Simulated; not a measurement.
# Si2Co3S2, r2SCAN +U: a self-consistent calculation at fixed positions

Program: an electronic-structure code (development build), plane waves with its own PAW datasets. The cell is a known structure type with other elements put in, at an estimated volume. It was generated, and needn't be a real material.

## Input

Lengths are in Å, energies in eV and positions fractional. Keys for the starting density, mixing and convergence are left out.

```yaml
crystal:
  lattice:
    - [0.0, -2.90289092, 4.16955114]
    - [2.45882692, -1.5430186, -4.16955114]
    - [2.78999486, 1.5430186, 4.16955114]
  atoms:
    - { symbol: Si, position: [0.0, 0.0, 0.0] }
    - { symbol: Co, position: [0.0, 0.5, 0.5], spin: 3.0 }
    - { symbol: Co, position: [0.5, 0.0, 0.5], spin: 3.0 }
    - { symbol: Co, position: [0.0, 0.0, 0.5], spin: 3.0 }
    - { symbol: S, position: [0.721, 0.279, 0.837] }
    - { symbol: S, position: [0.279, 0.721, 0.163] }
    - { symbol: Si, position: [0.5, 0.5, 0.5] }
kpoints:
  mp_grid: { grid: [4, 4, 4], shift: [0.0, 0.0, 0.5] }
magnetization:
  spin_polarized: true
scf:
  occupations: { method: fermi_dirac }
hamiltonian:
  pseudopotentials: { kind: paw }
  xc: r2scan
  hubbard:
    projectors: all-electron-ortho-atomic
    sites: [{ species: Co, l: d, u_eff: 1.54 }]
basis:
  ecutwfc: 500
```

## Result

- Free energy: -18481.7051 eV per cell, -2640.2436 eV per atom (its zero depends on the PAW datasets)
- Energy extrapolated to zero smearing: -18481.6770 eV per cell
- Valence electrons: 71
- k-points at the start of the run: 32 (the crystal's symmetry wasn't imposed)
- Spin: collinear
- Total spin moment of the cell: about 1.0 μB

Electrons near each atom are the smooth valence density's integral over a sphere (radii in Å: Si 1.40, Co 1.39, S 1.32). The spheres may overlap, only waves up to 11 Å⁻¹ are summed, and the values aren't ionic charges. The spin moments are the program's own, from other spheres that don't overlap.

| Atom | Electrons | Spin moment, μB |
|---|---|---|
| Si 1 | 3.01 | -0.07 |
| Co 2 | 17.53 | 0.48 |
| Co 3 | 17.53 | 0.48 |
| Co 4 | 17.53 | 0.48 |
| S 5 | 5.86 | -0.02 |
| S 6 | 5.86 | -0.02 |
| Si 7 | 3.15 | -0.05 |

Long-wave Fourier components of the smooth valence density, as its integral over the cell times exp(-iG·r), in electrons:

| h k l | d, Å | Re | Im |
|---|---|---|---|
| 0 0 1 | 4.353 | -39.7 | 0.00 |
| 1 0 0 | 4.170 | 13.0 | 0.00 |
| 0 1 0 | 4.170 | 13.0 | 0.00 |
| 1 -1 1 | 4.170 | 13.0 | 0.00 |
| 0 1 -1 | 3.649 | -17.0 | 0.00 |
| 1 0 1 | 3.649 | -17.0 | 0.00 |
| 1 -1 0 | 3.649 | -17.0 | 0.00 |
| 1 0 -1 | 2.622 | -7.62 | 0.00 |
| 1 -1 2 | 2.622 | -7.62 | 0.00 |
| 0 1 1 | 2.622 | -7.62 | 0.00 |
| 1 1 0 | 2.540 | -6.89 | 0.00 |
| 2 -1 1 | 2.540 | -6.89 | 0.00 |
| 1 -2 1 | 2.540 | -6.89 | 0.00 |
| 0 1 -2 | 2.246 | 8.29 | 0.00 |

This state isn't known to be the ground state.
